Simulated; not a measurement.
# Ba2SrSbN6, r2SCAN with spin-orbit coupling: a self-consistent calculation at fixed positions

Program: an electronic-structure code (development build), plane waves with its own PAW datasets. The cell is a known structure type with other elements put in, at an estimated volume. It was generated, and needn't be a real material.

## Input

Lengths are in Å, energies in eV and positions fractional. Keys for the starting density, mixing and convergence are left out.

```yaml
crystal:
  lattice:
    - [0.0, 6.037121, 0.0]
    - [3.027117, -3.018561, 4.267137]
    - [3.059305, 3.018561, -4.267137]
  atoms:
    - { symbol: Ba, position: [0.2484, 0.7509, 0.2541] }
    - { symbol: Ba, position: [0.7516, 0.2491, 0.7459] }
    - { symbol: Sr, position: [0.0, 0.0, 0.0] }
    - { symbol: Sb, position: [0.5, 0.5, 0.5] }
    - { symbol: "N", position: [0.2685, 0.3197, 0.7827] }
    - { symbol: "N", position: [0.7315, 0.6803, 0.2173] }
    - { symbol: "N", position: [0.23882, 0.24252, 0.29688] }
    - { symbol: "N", position: [0.29318, 0.75748, 0.70312] }
    - { symbol: "N", position: [0.76118, 0.75748, 0.70312] }
    - { symbol: "N", position: [0.70682, 0.24252, 0.29688] }
kpoints:
  mp_grid: { grid: [4, 4, 4], shift: [0.0, 0.0, 0.5] }
magnetization:
  noncollinear: true
  spin_orbit: true
scf:
  occupations: { method: gaussian, width: 0.0239 }
hamiltonian:
  pseudopotentials: { kind: paw_fr }
  xc: r2scan
basis:
  ecutwfc: 500
```

## Result

- Free energy: -24242.9157 eV per cell, -2424.2916 eV per atom (its zero depends on the PAW datasets)
- Energy extrapolated to zero smearing: -24242.9139 eV per cell
- Valence electrons: 75
- k-points at the start of the run: 20
- Spin: spinor wavefunctions, with every site's spin moment under 0.01 μB

Electrons near each atom are the smooth valence density's integral over a sphere (radii in Å: Ba 1.40, Sr 1.40, Sb 1.40, N 1.02). The spheres may overlap, only waves up to 11 Å⁻¹ are summed, and the values aren't ionic charges.

| Atom | Electrons |
|---|---|
| Ba 1 | 7.40 |
| Ba 2 | 7.40 |
| Sr 3 | 8.56 |
| Sb 4 | 14.20 |
| N 5 | 4.71 |
| N 6 | 4.71 |
| N 7 | 4.71 |
| N 8 | 4.71 |
| N 9 | 4.71 |
| N 10 | 4.71 |

Long-wave Fourier components of the smooth valence density, as its integral over the cell times exp(-iG·r), in electrons:

| h k l | d, Å | Re | Im |
|---|---|---|---|
| 0 0 1 | 4.964 | -8.19 | 0.00 |
| 0 1 0 | 4.947 | -7.37 | 0.00 |
| 1 0 0 | 4.929 | -7.16 | 0.00 |
| 1 -1 1 | 4.929 | -7.16 | 0.00 |
| 1 0 1 | 4.286 | 14.6 | 0.00 |
| 1 -1 0 | 4.286 | 14.6 | 0.00 |
| 0 1 -1 | 4.267 | 14.0 | 0.00 |
| 0 1 1 | 3.043 | 12.8 | 0.00 |
| 1 0 -1 | 3.028 | 14.3 | 0.00 |
| 1 -1 2 | 3.028 | 14.3 | 0.00 |
| 1 -2 1 | 3.020 | 14.3 | 0.00 |
| 1 1 0 | 3.020 | 14.3 | 0.00 |
| 2 -1 1 | 3.019 | 13.8 | 0.00 |
| 1 -1 -1 | 2.592 | 0.41 | 0.00 |

A later search on this cell and these settings reached a state 148 meV per atom lower, so the state above isn't the ground state.
